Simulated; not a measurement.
# O2NaCu, PBEsol +U: a self-consistent calculation at fixed positions

Program: an electronic-structure code (development build), plane waves with its own PAW datasets. The cell is a known structure type with other elements put in, then strained and with its atoms displaced. It was generated, and needn't be a real material.

## Input

Lengths are in Å, energies in eV and positions fractional. Keys for the starting density, mixing and convergence are left out.

```yaml
crystal:
  lattice:
    - [2.747756, -0.006135, 0.009937]
    - [1.361805, 5.228004, -0.014168]
    - [1.383961, -0.048126, 3.173034]
  atoms:
    - { symbol: O, position: [0.369829, 0.252718, 0.963869] }
    - { symbol: O, position: [0.557361, 0.777567, 0.090092] }
    - { symbol: Na, position: [0.001993, 0.528799, 0.453323] }
    - { symbol: Cu, position: [0.029695, 0.993038, 0.94352] }
kpoints:
  mp_grid: { grid: [7, 4, 6], shift: [0.5, 0.5, 0.5] }
magnetization:
  spin_polarized: true
scf:
  occupations: { method: fermi_dirac }
hamiltonian:
  pseudopotentials: { kind: paw }
  xc: pbesol
  hubbard:
    projectors: all-electron-ortho-atomic
    sites: [{ species: Cu, l: d, u_eff: 5.22 }]
    double_counting: amf
basis:
  ecutwfc: 420
```

## Result

- Free energy: -9185.2669 eV per cell, -2296.3167 eV per atom (its zero depends on the PAW datasets)
- Energy extrapolated to zero smearing: -9185.2659 eV per cell
- Valence electrons: 40
- k-points at the start of the run: 84
- Spin: collinear, with every site's spin moment under 0.01 μB

Electrons near each atom are the smooth valence density's integral over a sphere (radii in Å: O 0.95, Na 1.40, Cu 1.40). The spheres may overlap, only waves up to 11 Å⁻¹ are summed, and the values aren't ionic charges.

| Atom | Electrons |
|---|---|
| O 1 | 5.57 |
| O 2 | 5.65 |
| Na 3 | 8.64 |
| Cu 4 | 19.43 |

Eigenvalues of the Hubbard occupation matrices (spin up; spin down):

- Cu 4 3d: 0.59 0.98 0.99 0.99 1.00; 0.59 0.98 0.99 0.99 1.00

Long-wave Fourier components of the smooth valence density, as the integral over the cell of the density times exp(-iG·r), in electrons:

| h k l | d, Å | Re | Im |
|---|---|---|---|
| 0 1 0 | 5.230 | 10.1 | 2.06 |
| 0 0 1 | 3.168 | 15.6 | 1.66 |
| 0 1 -1 | 2.731 | 16.1 | -7.24 |
| 0 1 1 | 2.688 | 22.4 | 5.01 |
| 0 2 0 | 2.615 | 11.4 | 0.46 |
| 1 0 1 | 2.463 | 2.74 | 0.27 |
| 1 1 1 | 2.450 | 12.1 | 3.56 |
| 1 1 0 | 2.447 | 2.19 | -1.33 |
| 1 0 0 | 2.443 | 12.6 | -3.90 |
| 1 -1 1 | 2.057 | 21.2 | 4.63 |
| 1 2 0 | 2.042 | 21.1 | -2.95 |
| 1 -1 0 | 2.037 | 8.69 | -2.56 |
| 1 2 1 | 2.035 | 8.26 | 3.01 |
| 0 2 -1 | 2.035 | 0.91 | 0.35 |

This state isn't known to be the ground state.
